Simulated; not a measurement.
# S3Sb, r2SCAN: a self-consistent calculation at fixed positions

Program: an electronic-structure code (development build), plane waves with its own PAW datasets. The system is an isolated atom, molecule or cluster in a periodic box.

## Input

Lengths are in Å, energies in eV and positions fractional. Keys for the starting density, mixing and convergence are left out.

```yaml
crystal:
  lattice:
    - [12.642216, 0.0, 0.0]
    - [0.0, 12.921359, 0.0]
    - [0.0, 0.0, 13.084509]
  atoms:
    - { symbol: S, position: [0.399578784, 0.403247966, 0.613928098] }
    - { symbol: Sb, position: [0.482533747, 0.504603945, 0.496613558] }
    - { symbol: S, position: [0.566323857, 0.390946597, 0.386071902] }
    - { symbol: S, position: [0.600421216, 0.609053403, 0.565079079] }
kpoints:
  mp_grid: { grid: [1, 1, 1], shift: [0.0, 0.0, 0.0] }
magnetization:
  spin_polarized: false
scf:
  occupations: { method: fermi_dirac, width: 0.0106 }
  lower_state_search: "off"
hamiltonian:
  pseudopotentials: { kind: paw }
  xc: r2scan
total_charge: 1
basis:
  ecutwfc: 500
```

## Result

- Free energy: -9205.4470 eV per cell, -2301.3617 eV per atom (its zero depends on the PAW datasets)
- Energy extrapolated to zero smearing: -9205.4396 eV per cell
- Valence electrons: 32
- k-points at the start of the run: 1
- Spin: not polarised

Electrons near each atom are the smooth valence density's integral over a sphere (radii in Å: S 1.32, Sb 1.40). The spheres may overlap, only waves up to 11 Å⁻¹ are summed, and the values aren't ionic charges.

| Atom | Electrons |
|---|---|
| S 1 | 5.01 |
| Sb 2 | 13.31 |
| S 3 | 4.97 |
| S 4 | 5.10 |

Long-wave Fourier components of the smooth valence density, as its integral over the cell times exp(-iG·r), in electrons:

| h k l | d, Å | Re | Im |
|---|---|---|---|
| 0 0 1 | 13.085 | -27.6 | 1.96 |
| 0 1 0 | 12.921 | -27.3 | -2.81 |
| 1 0 0 | 12.642 | -28.0 | 0.77 |
| 0 1 1 | 9.194 | 22.3 | -0.15 |
| 0 1 -1 | 9.194 | 25.4 | 2.97 |
| 1 0 1 | 9.092 | 26.6 | -1.79 |
| 1 0 -1 | 9.092 | 22.2 | 0.39 |
| 1 1 0 | 9.037 | 21.8 | 2.34 |
| 1 -1 0 | 9.037 | 26.5 | -2.53 |
| 1 1 1 | 7.436 | -19.6 | -2.92 |
| 1 1 -1 | 7.436 | -19.0 | 0.60 |
| 1 -1 1 | 7.436 | -26.5 | 4.86 |
| 1 -1 -1 | 7.436 | -20.2 | -2.17 |
| 0 0 2 | 6.542 | 17.6 | -3.15 |

This state isn't known to be the ground state.
